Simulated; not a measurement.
# Cu4BaAs2, a composed functional: a self-consistent calculation at fixed positions

Program: an electronic-structure code (development build), plane waves with its own PAW datasets. The cell is strained, with displaced atoms. It was generated, and needn't be a real material.

## Input

Lengths are in Å, energies in eV and positions fractional. Keys for the starting density, mixing and convergence are left out.

```yaml
crystal:
  lattice:
    - [2.102529, 3.638225, -0.00011]
    - [-2.097453, 3.635295, 0.000689]
    - [-0.003232, -2.423863, 8.096071]
  atoms:
    - { symbol: Cu, position: [0.165601, 0.131935, 0.407653] }
    - { symbol: Cu, position: [0.871592, 0.928657, 0.556635] }
    - { symbol: Cu, position: [0.532913, 0.417473, 0.359881] }
    - { symbol: Cu, position: [0.478233, 0.67571, 0.645557] }
    - { symbol: Ba, position: [0.012034, 0.955049, 0.011471] }
    - { symbol: As, position: [0.291726, 0.282852, 0.725265] }
    - { symbol: As, position: [0.76976, 0.760849, 0.27758] }
kpoints:
  mp_grid: { grid: [5, 5, 3], shift: [0.5, 0.5, 0.0] }
magnetization:
  spin_polarized: false
scf:
  occupations: { method: fermi_dirac, width: 0.0193 }
  lower_state_search: "off"
hamiltonian:
  pseudopotentials: { kind: paw }
  xc: { exchange: { b88: 0.65, rpbe: 0.35 }, correlation: lyp }
basis:
  ecutwfc: 420
```

## Result

- Free energy: -42225.8447 eV per cell, -6032.2635 eV per atom (its zero depends on the PAW datasets)
- Energy extrapolated to zero smearing: -42225.8434 eV per cell
- Valence electrons: 116
- k-points at the start of the run: 38
- Spin: not polarised

Electrons near each atom are the smooth valence density's integral over a sphere (radii in Å: Cu 1.40, Ba 1.40, As 1.40). The spheres may overlap, only waves up to 11 Å⁻¹ are summed, and the values aren't ionic charges.

| Atom | Electrons |
|---|---|
| Cu 1 | 18.83 |
| Cu 2 | 18.88 |
| Cu 3 | 18.94 |
| Cu 4 | 18.93 |
| Ba 5 | 7.47 |
| As 6 | 14.32 |
| As 7 | 14.44 |

Long-wave Fourier components of the smooth valence density, as its integral over the cell times exp(-iG·r), in electrons:

| h k l | d, Å | Re | Im |
|---|---|---|---|
| 0 0 1 | 8.096 | -51.3 | -3.80 |
| 0 0 2 | 4.048 | -5.86 | 4.18 |
| 1 0 0 | 3.599 | -9.02 | -1.17 |
| 1 1 -1 | 3.597 | -5.39 | 2.78 |
| 0 1 0 | 3.595 | 6.91 | 2.97 |
| 1 0 -1 | 3.486 | -7.29 | 4.94 |
| 1 1 0 | 3.484 | 7.40 | -0.08 |
| 0 1 -1 | 3.482 | -0.78 | 0.04 |
| 1 0 1 | 3.121 | 19.4 | -5.71 |
| 1 1 -2 | 3.120 | 12.1 | 4.13 |
| 0 1 1 | 3.119 | -9.02 | 1.28 |
| 1 0 -2 | 2.913 | 14.1 | 1.64 |
| 1 1 1 | 2.912 | -10.3 | 3.19 |
| 0 1 -2 | 2.910 | -5.07 | 4.57 |

This state isn't known to be the ground state.
